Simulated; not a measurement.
# ZrGa, a composed functional: a self-consistent calculation at fixed positions

Program: an electronic-structure code (development build), plane waves with its own PAW datasets. The system is an isolated atom, molecule or cluster in a periodic box.

## Input

Lengths are in Å, energies in eV and positions fractional. Keys for the starting density, mixing and convergence are left out.

```yaml
crystal:
  lattice:
    - [11.933731, 0.0, 0.0]
    - [0.0, 13.429849, 0.0]
    - [0.0, 0.0, 11.503372]
  atoms:
    - { symbol: Zr, position: [0.438229, 0.949928, 0.407851] }
    - { symbol: Ga, position: [0.374933, 0.101183, 0.611191] }
kpoints:
  mp_grid: { grid: [1, 1, 1], shift: [0.0, 0.0, 0.0] }
magnetization:
  spin_polarized: false
scf:
  occupations: { method: fermi_dirac, width: 0.0378 }
  lower_state_search: "off"
hamiltonian:
  pseudopotentials: { kind: paw }
  xc: { exchange: r2scan, correlation: pbe }
basis:
  ecutwfc: 500
```

## Result

- Free energy: -7975.0246 eV per cell, -3987.5123 eV per atom (its zero depends on the PAW datasets)
- Energy extrapolated to zero smearing: -7974.9957 eV per cell
- Valence electrons: 25
- k-points at the start of the run: 1
- Spin: not polarised

Electrons near each atom are the smooth valence density's integral over a sphere (radii in Å: Zr 1.40, Ga 1.40). The spheres may overlap, only waves up to 11 Å⁻¹ are summed, and the values aren't ionic charges.

| Atom | Electrons |
|---|---|
| Zr 1 | 9.77 |
| Ga 2 | 11.52 |

Long-wave Fourier components of the smooth valence density, as its integral over the cell times exp(-iG·r), in electrons:

| h k l | d, Å | Re | Im |
|---|---|---|---|
| 0 1 0 | 13.430 | 21.0 | -4.05 |
| 1 0 0 | 11.934 | -19.4 | -13.2 |
| 0 0 1 | 11.503 | -19.1 | 1.96 |
| 1 1 0 | 8.921 | -20.5 | -8.76 |
| 1 -1 0 | 8.921 | -12.5 | -13.0 |
| 0 1 1 | 8.737 | -9.68 | 3.61 |
| 0 1 -1 | 8.737 | -22.6 | 2.05 |
| 1 0 1 | 8.282 | 18.3 | 9.78 |
| 1 0 -1 | 8.282 | 11.5 | 10.2 |
| 1 1 1 | 7.049 | 13.2 | 3.42 |
| 1 1 -1 | 7.049 | 18.0 | 10.3 |
| 1 -1 1 | 7.049 | 17.0 | 14.1 |
| 1 -1 -1 | 7.049 | 2.74 | 5.36 |
| 0 2 0 | 6.715 | 11.6 | -5.42 |

This state isn't known to be the ground state.
